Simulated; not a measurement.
# Si2Ag, PBE: a self-consistent calculation at fixed positions

Program: an electronic-structure code (development build), plane waves with its own PAW datasets. The cell is a known structure type with other elements put in, at an estimated volume. It was generated, and needn't be a real material.

## Input

Lengths are in Å, energies in eV and positions fractional. Keys for the starting density, mixing and convergence are left out.

```yaml
crystal:
  lattice:
    - [3.517598, 0.0, 0.0]
    - [-1.758799, 3.046334, 0.0]
    - [0.0, 0.0, 3.799006]
  atoms:
    - { symbol: Si, position: [0.3333, 0.6667, 0.5] }
    - { symbol: Si, position: [0.6666, 0.3333, 0.5] }
    - { symbol: Ag, position: [0.0, 0.0, 0.0] }
kpoints:
  mp_grid: { grid: [6, 6, 5], shift: [0.0, 0.0, 0.0] }
magnetization:
  spin_polarized: false
scf:
  occupations: { method: fermi_dirac }
  lower_state_search: "off"
hamiltonian:
  pseudopotentials: { kind: paw }
  xc: pbe
basis:
  ecutwfc: 420
```

## Result

- Free energy: -8858.4607 eV per cell, -2952.8202 eV per atom (its zero depends on the PAW datasets)
- Energy extrapolated to zero smearing: -8858.4391 eV per cell
- Valence electrons: 27
- k-points at the start of the run: 39
- Spin: not polarised

Electrons near each atom are the smooth valence density's integral over a sphere (radii in Å: Si 1.40, Ag 1.40). The spheres may overlap, only waves up to 11 Å⁻¹ are summed, and the values aren't ionic charges.

| Atom | Electrons |
|---|---|
| Si 1 | 4.47 |
| Si 2 | 4.47 |
| Ag 3 | 18.29 |

Long-wave Fourier components of the smooth valence density, as its integral over the cell times exp(-iG·r), in electrons:

| h k l | d, Å | Re | Im |
|---|---|---|---|
| 0 0 1 | 3.799 | 10.8 | 0.00 |
| 0 1 0 | 3.046 | 11.6 | 0.00 |
| 1 0 0 | 3.046 | 11.6 | 0.00 |
| 1 -1 0 | 3.046 | 11.6 | 0.00 |
| 0 1 1 | 2.377 | 10.8 | 0.00 |
| 0 1 -1 | 2.377 | 10.8 | 0.00 |
| 1 0 1 | 2.377 | 10.8 | 0.00 |
| 1 0 -1 | 2.377 | 10.8 | 0.00 |
| 1 -1 1 | 2.377 | 10.8 | 0.00 |
| 1 -1 -1 | 2.377 | 10.8 | 0.00 |
| 0 0 2 | 1.899 | 7.91 | 0.00 |
| 1 1 0 | 1.759 | 6.42 | 0.00 |
| 1 -2 0 | 1.759 | 6.42 | 0.00 |
| 2 -1 0 | 1.759 | 6.42 | 0.00 |

This state isn't known to be the ground state.
